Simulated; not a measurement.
# Cl6MnPt, PBEsol with spin-orbit coupling: a self-consistent calculation at fixed positions

Program: an electronic-structure code (development build), plane waves with its own PAW datasets. The cell is a known structure type with other elements put in, at an estimated volume. It was generated, and needn't be a real material.

## Input

Lengths are in Å, energies in eV and positions fractional. Keys for the starting density, mixing and convergence are left out.

```yaml
crystal:
  lattice:
    - [6.165575, 0.0, 0.0]
    - [-3.082787, 5.339547, 0.0]
    - [-3.082787, 1.779849, 5.872029]
  atoms:
    - { symbol: Cl, position: [0.248, 0.085, 0.787] }
    - { symbol: Cl, position: [0.915, 0.376, 0.787] }
    - { symbol: Cl, position: [0.624, 0.752, 0.787] }
    - { symbol: Cl, position: [0.752, 0.915, 0.213] }
    - { symbol: Cl, position: [0.085, 0.624, 0.213] }
    - { symbol: Cl, position: [0.376, 0.248, 0.213] }
    - { symbol: Mn, position: [0.5, 0.5, 0.5], spin: 4.5, spin_axis: [1.0, 0.0, 0.0] }
    - { symbol: Pt, position: [0.0, 0.0, 0.0] }
kpoints:
  mp_grid: { grid: [4, 4, 3], shift: [0.0, 0.0, 0.0] }
magnetization:
  noncollinear: true
  spin_orbit: true
scf:
  occupations: { method: fermi_dirac }
hamiltonian:
  pseudopotentials: { kind: paw_fr }
  xc: pbesol
basis:
  ecutwfc: 420
```

## Result

- Free energy: -22655.8287 eV per cell, -2831.9786 eV per atom (its zero depends on the PAW datasets)
- Energy extrapolated to zero smearing: -22655.8280 eV per cell
- Valence electrons: 75
- k-points at the start of the run: 26
- Spin: spinor wavefunctions
- Total spin moment of the cell: about (5.0, 0.0, 0.0) μB

Electrons near each atom are the smooth valence density's integral over a sphere (radii in Å: Cl 1.28, Mn 1.40, Pt 1.40). The spheres may overlap, only waves up to 11 Å⁻¹ are summed, and the values aren't ionic charges. The spin moments are the program's own, under a smooth weight round each atom that overlaps its neighbours', so an atom can show some of a neighbour's spin and they needn't add up to the total.

| Atom | Electrons | Spin moment (x, y, z), μB |
|---|---|---|
| Cl 1 | 6.22 | 0.04, 0.00, 0.00 |
| Cl 2 | 6.22 | 0.04, 0.00, 0.00 |
| Cl 3 | 6.22 | 0.04, 0.00, 0.00 |
| Cl 4 | 6.22 | 0.04, 0.00, 0.00 |
| Cl 5 | 6.22 | 0.04, 0.00, 0.00 |
| Cl 6 | 6.22 | 0.04, 0.00, 0.00 |
| Mn 7 | 13.62 | 4.16, 0.00, 0.00 |
| Pt 8 | 17.27 | 0.05, -0.01, 0.00 |

Long-wave Fourier components of the smooth valence density, as its integral over the cell times exp(-iG·r), in electrons:

| h k l | d, Å | Re | Im |
|---|---|---|---|
| 0 0 1 | 5.872 | 10.3 | 0.00 |
| 0 1 0 | 5.110 | 3.76 | 0.00 |
| 1 0 0 | 5.110 | 3.76 | 0.00 |
| 1 -1 -1 | 5.110 | 3.76 | 0.00 |
| 0 1 1 | 4.566 | 28.7 | 0.00 |
| 1 0 -1 | 4.566 | 28.7 | 0.00 |
| 1 -1 0 | 4.566 | 28.7 | 0.00 |
| 0 1 -1 | 3.397 | 21.1 | 0.00 |
| 1 0 1 | 3.397 | 21.1 | 0.00 |
| 1 -1 -2 | 3.397 | 21.1 | 0.00 |
| 1 1 0 | 3.083 | 10.9 | 0.00 |
| 1 -2 -1 | 3.083 | 10.9 | 0.00 |
| 2 -1 -1 | 3.083 | 10.9 | 0.00 |
| 0 1 2 | 2.941 | -0.06 | 0.00 |

This state isn't known to be the ground state.
